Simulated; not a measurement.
# IAs4O6K, r2SCAN: a self-consistent calculation at fixed positions

Program: an electronic-structure code (development build), plane waves with its own PAW datasets. The cell is strained, with displaced atoms. It was generated, and needn't be a real material.

## Input

Lengths are in Å, energies in eV and positions fractional. Keys for the starting density, mixing and convergence are left out.

```yaml
crystal:
  lattice:
    - [2.650355, 4.592002, 0.006256]
    - [-2.651642, 4.592746, -0.00024]
    - [0.011286, 0.006035, 9.209028]
  atoms:
    - { symbol: I, position: [0.013815, 0.993569, 0.002941] }
    - { symbol: As, position: [0.339147, 0.31594, 0.216988] }
    - { symbol: As, position: [0.652238, 0.670463, 0.202617] }
    - { symbol: As, position: [0.316524, 0.340529, 0.778378] }
    - { symbol: As, position: [0.681615, 0.661077, 0.78145] }
    - { symbol: O, position: [0.499384, 0.488282, 0.317371] }
    - { symbol: O, position: [0.5052, 0.992912, 0.321996] }
    - { symbol: O, position: [0.007986, 0.505666, 0.321558] }
    - { symbol: O, position: [0.988693, 0.496208, 0.67915] }
    - { symbol: O, position: [0.511441, 0.985947, 0.676103] }
    - { symbol: O, position: [0.501881, 0.504257, 0.676617] }
    - { symbol: K, position: [0.988985, 0.01582, 0.49771] }
kpoints:
  mp_grid: { grid: [4, 4, 2], shift: [0.0, 0.0, 0.5] }
magnetization:
  spin_polarized: false
scf:
  occupations: { method: gaussian, width: 0.0222 }
  lower_state_search: "off"
hamiltonian:
  pseudopotentials: { kind: paw }
  xc: r2scan
basis:
  ecutwfc: 500
```

## Result

- Free energy: -31940.5090 eV per cell, -2661.7091 eV per atom (its zero depends on the PAW datasets)
- Energy extrapolated to zero smearing: -31940.5090 eV per cell
- Valence electrons: 122
- k-points at the start of the run: 16
- Spin: not polarised

Electrons near each atom are the smooth valence density's integral over a sphere (radii in Å: I 1.40, As 1.40, O 0.95, K 1.40). The spheres may overlap, only waves up to 11 Å⁻¹ are summed, and the values aren't ionic charges.

| Atom | Electrons |
|---|---|
| I 1 | 15.12 |
| As 2 | 15.22 |
| As 3 | 14.49 |
| As 4 | 14.85 |
| As 5 | 15.40 |
| O 6 | 5.78 |
| O 7 | 5.80 |
| O 8 | 5.72 |
| O 9 | 5.92 |
| O 10 | 5.78 |
| O 11 | 5.76 |
| K 12 | 7.78 |

Long-wave Fourier components of the smooth valence density, as the integral over the cell of the density times exp(-iG·r), in electrons:

| h k l | d, Å | Re | Im |
|---|---|---|---|
| 0 0 1 | 9.209 | 4.85 | -0.14 |
| 0 0 2 | 4.604 | -43.1 | -3.30 |
| 0 1 0 | 4.592 | -14.4 | 0.00 |
| 1 1 0 | 4.592 | -16.2 | -1.66 |
| 1 0 0 | 4.591 | -14.2 | -0.41 |
| 1 0 1 | 4.114 | 4.35 | 1.83 |
| 0 1 -1 | 4.112 | 6.76 | 4.41 |
| 1 1 1 | 4.112 | 6.41 | -3.25 |
| 1 1 -1 | 4.108 | 4.66 | 0.00 |
| 0 1 1 | 4.107 | 4.51 | -0.71 |
| 1 0 -1 | 4.104 | 7.02 | -3.70 |
| 1 0 2 | 3.256 | 41.1 | 2.84 |
| 0 1 -2 | 3.254 | 39.1 | 0.67 |
| 1 1 2 | 3.254 | 38.9 | -0.75 |

This state isn't known to be the ground state.
